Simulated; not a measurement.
# Sr2MoMgO6, PBE: a self-consistent calculation at fixed positions

Program: an electronic-structure code (development build), plane waves with its own PAW datasets. The cell is disordered. It was generated, and needn't be a real material.

## Input

Lengths are in Å, energies in eV and positions fractional. Keys for the starting density, mixing and convergence are left out.

```yaml
crystal:
  lattice:
    - [4.909954, -0.024138, -0.666374]
    - [0.87377, 5.153944, 0.910034]
    - [1.264969, -0.077328, 5.220258]
  atoms:
    - { symbol: Sr, position: [0.604001, 0.462145, 0.628688] }
    - { symbol: Sr, position: [0.171602, 0.062803, 0.548647] }
    - { symbol: Mo, position: [0.1666, 0.716196, 0.108367] }
    - { symbol: Mg, position: [0.999755, 0.27233, 0.025445] }
    - { symbol: O, position: [0.445781, 0.024359, 0.080163] }
    - { symbol: O, position: [0.532123, 0.850177, 0.84281] }
    - { symbol: O, position: [0.725893, 0.808451, 0.26049] }
    - { symbol: O, position: [0.067322, 0.616344, 0.532235] }
    - { symbol: O, position: [0.709369, 0.92241, 0.537869] }
    - { symbol: O, position: [0.809246, 0.964601, 0.923641] }
kpoints:
  mp_grid: { grid: [4, 4, 4], shift: [0.5, 0.0, 0.5] }
magnetization:
  spin_polarized: false
scf:
  occupations: { method: fermi_dirac }
  lower_state_search: "off"
hamiltonian:
  pseudopotentials: { kind: paw }
  xc: pbe
basis:
  ecutwfc: 420
```

## Result

- Free energy: -17358.2922 eV per cell, -1735.8292 eV per atom (its zero depends on the PAW datasets)
- Energy extrapolated to zero smearing: -17358.1855 eV per cell
- Valence electrons: 80
- k-points at the start of the run: 32
- Spin: not polarised

Electrons near each atom are the smooth valence density's integral over a sphere (radii in Å: Sr 1.40, Mo 1.40, Mg 1.40, O 0.95). The spheres may overlap, only waves up to 11 Å⁻¹ are summed, and the values aren't ionic charges.

| Atom | Electrons |
|---|---|
| Sr 1 | 8.14 |
| Sr 2 | 8.21 |
| Mo 3 | 12.44 |
| Mg 4 | 9.13 |
| O 5 | 5.50 |
| O 6 | 5.56 |
| O 7 | 5.47 |
| O 8 | 5.54 |
| O 9 | 5.51 |
| O 10 | 5.58 |

Long-wave Fourier components of the smooth valence density, as its integral over the cell times exp(-iG·r), in electrons:

| h k l | d, Å | Re | Im |
|---|---|---|---|
| 0 0 1 | 5.256 | 6.62 | 0.50 |
| 0 1 0 | 5.171 | 12.5 | 13.9 |
| 1 0 0 | 4.894 | 6.30 | 1.03 |
| 0 1 1 | 4.071 | 11.2 | -0.96 |
| 1 1 0 | 3.786 | -6.19 | 0.40 |
| 1 0 1 | 3.732 | -2.09 | -9.84 |
| 1 0 -1 | 3.449 | 8.70 | 2.39 |
| 1 1 1 | 3.398 | 4.97 | 0.75 |
| 0 1 -1 | 3.393 | 0.63 | -1.13 |
| 1 -1 0 | 3.361 | -4.64 | 8.50 |
| 1 -1 -1 | 2.916 | -9.33 | 5.81 |
| 1 1 -1 | 2.824 | -3.70 | -5.85 |
| 1 -1 1 | 2.754 | -11.7 | 14.8 |
| 0 0 2 | 2.628 | 17.0 | -14.2 |

This state isn't known to be the ground state.
